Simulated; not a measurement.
# Ba2Ti2O6, r2SCAN: a self-consistent calculation at fixed positions

Program: an electronic-structure code (development build), plane waves with its own PAW datasets. The cell matches entry 9016084 of the Crystallography Open Database, at 1.041 times its volume per atom.

## Input

Lengths are in Å, energies in eV and positions fractional. Keys for the starting density, mixing and convergence are left out.

```yaml
crystal:
  lattice:
    - [-4.03805726, -2.87547259, 2.88434109]
    - [-4.03805726, 2.87547259, -2.88434109]
    - [0.0, 2.87547259, 2.88434109]
  atoms:
    - { symbol: Ba, position: [0.0, 0.0, 0.0] }
    - { symbol: Ba, position: [0.5, 0.5, 0.0] }
    - { symbol: Ti, position: [0.00395, 0.49605, 0.5079] }
    - { symbol: Ti, position: [0.50395, 0.99605, 0.5079] }
    - { symbol: O, position: [0.24605, 0.75395, 0.4921] }
    - { symbol: O, position: [0.74605, 0.25395, 0.4921] }
    - { symbol: O, position: [0.246855, 0.253145, 0.50251] }
    - { symbol: O, position: [0.746855, 0.753145, 0.50251] }
    - { symbol: O, position: [0.001255, 0.498745, 0.99371] }
    - { symbol: O, position: [0.501255, 0.998745, 0.99371] }
kpoints:
  mp_grid: { grid: [3, 3, 5], shift: [0.5, 0.5, 0.5] }
magnetization:
  spin_polarized: true
scf:
  occupations: { method: gaussian, width: 0.1327 }
hamiltonian:
  pseudopotentials: { kind: paw }
  xc: r2scan
total_charge: 2
basis:
  ecutwfc: 500
```

## Result

- Free energy: -20385.4961 eV per cell, -2038.5496 eV per atom (its zero depends on the PAW datasets)
- Energy extrapolated to zero smearing: -20385.4754 eV per cell
- Valence electrons: 78
- k-points at the start of the run: 16
- Spin: collinear
- Total spin moment of the cell: about 2.0 μB

Electrons near each atom are the smooth valence density's integral over a sphere (radii in Å: Ba 1.40, Ti 1.40, O 0.95). The spheres may overlap, only waves up to 11 Å⁻¹ are summed, and the values aren't ionic charges. The spin moments are the program's own, from other spheres that don't overlap.

| Atom | Electrons | Spin moment, μB |
|---|---|---|
| Ba 1 | 7.31 | 0.00 |
| Ba 2 | 7.31 | 0.00 |
| Ti 3 | 11.27 | -0.11 |
| Ti 4 | 11.27 | -0.11 |
| O 5 | 5.59 | 0.35 |
| O 6 | 5.59 | 0.35 |
| O 7 | 5.58 | 0.35 |
| O 8 | 5.58 | 0.35 |
| O 9 | 5.58 | 0.37 |
| O 10 | 5.58 | 0.37 |

Long-wave Fourier components of the smooth valence density, as its integral over the cell times exp(-iG·r), in electrons:

| h k l | d, Å | Re | Im |
|---|---|---|---|
| 0 0 1 | 4.073 | -16.8 | 0.94 |
| 1 -1 0 | 4.073 | -16.8 | 0.94 |
| 1 1 0 | 4.038 | -16.8 | 0.00 |
| 1 -1 1 | 2.884 | 11.3 | -0.96 |
| 1 -1 -1 | 2.876 | 11.4 | 0.00 |
| 0 2 0 | 2.868 | 11.3 | 1.61 |
| 1 1 1 | 2.868 | 11.3 | -1.61 |
| 1 1 -1 | 2.868 | 11.3 | 1.61 |
| 2 0 0 | 2.868 | 11.3 | -1.61 |
| 0 2 -1 | 2.347 | 14.2 | -2.24 |
| 2 0 1 | 2.347 | 14.2 | 2.24 |
| 0 2 1 | 2.342 | 14.1 | 0.00 |
| 2 0 -1 | 2.342 | 14.1 | 0.00 |
| 0 0 2 | 2.036 | 30.1 | -0.04 |

This state isn't known to be the ground state.
